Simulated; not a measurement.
# Na2Sc2Se4, r2SCAN: a self-consistent calculation at fixed positions

Program: an electronic-structure code (development build), plane waves with its own PAW datasets. The cell is a slab in vacuum. It was generated, and needn't be a real material.

## Input

Lengths are in Å, energies in eV and positions fractional. Keys for the starting density, mixing and convergence are left out.

```yaml
crystal:
  lattice:
    - [7.528815, 0.0, 0.0]
    - [-1.197673, -3.753877, 0.0]
    - [0.0, 0.0, 22.97258524]
  atoms:
    - { symbol: Na, position: [0.936136, 0.376995, 0.46311458] }
    - { symbol: Na, position: [0.861741, 0.716113, 0.58039337] }
    - { symbol: Sc, position: [0.488587, 0.608168, 0.37000625] }
    - { symbol: Sc, position: [0.419838, 0.0288, 0.52725883] }
    - { symbol: Se, position: [0.6862, 0.650752, 0.48448103] }
    - { symbol: Se, position: [0.584249, 0.166322, 0.62999376] }
    - { symbol: Se, position: [0.264132, 0.016968, 0.42066522] }
    - { symbol: Se, position: [0.168377, 0.357787, 0.55221221] }
kpoints:
  mp_grid: { grid: [3, 5, 1], shift: [0.0, 0.5, 0.0] }
magnetization:
  spin_polarized: false
scf:
  occupations: { method: fermi_dirac, width: 0.0256 }
  lower_state_search: "off"
hamiltonian:
  pseudopotentials: { kind: paw }
  xc: r2scan
efield:
  axis: 3
  dipole_correction: true
  amplitude: -0.235
basis:
  ecutwfc: 500
```

## Result

- Free energy: -29178.5022 eV per cell, -3647.3128 eV per atom (its zero depends on the PAW datasets)
- Energy extrapolated to zero smearing: -29178.4890 eV per cell
- Valence electrons: 104
- k-points at the start of the run: 8
- Spin: not polarised

Electrons near each atom are the smooth valence density's integral over a sphere (radii in Å: Na 1.40, Sc 1.40, Se 1.40). The spheres may overlap, only waves up to 11 Å⁻¹ are summed, and the values aren't ionic charges.

| Atom | Electrons |
|---|---|
| Na 1 | 8.40 |
| Na 2 | 8.35 |
| Sc 3 | 9.21 |
| Sc 4 | 9.40 |
| Se 5 | 15.12 |
| Se 6 | 14.83 |
| Se 7 | 15.02 |
| Se 8 | 15.06 |

Long-wave Fourier components of the smooth valence density, as its integral over the cell times exp(-iG·r), in electrons:

| h k l | d, Å | Re | Im |
|---|---|---|---|
| 0 0 1 | 22.973 | -90.3 | 3.94 |
| 0 0 2 | 11.486 | 56.7 | -5.63 |
| 0 0 3 | 7.657 | -20.3 | 4.25 |
| 1 0 0 | 7.173 | -17.6 | -2.44 |
| 1 0 1 | 6.847 | 2.35 | 3.31 |
| 1 0 -1 | 6.847 | 20.4 | 2.48 |
| 1 0 2 | 6.084 | 14.7 | -4.71 |
| 1 0 -2 | 6.084 | -9.54 | -1.72 |
| 0 0 4 | 5.743 | -3.72 | -1.03 |
| 1 0 3 | 5.235 | -20.5 | 4.40 |
| 1 0 -3 | 5.235 | -6.74 | -1.91 |
| 0 0 5 | 4.595 | 10.4 | -1.62 |
| 1 0 4 | 4.483 | 9.04 | -0.17 |
| 1 0 -4 | 4.483 | 17.8 | 8.47 |

This state isn't known to be the ground state.
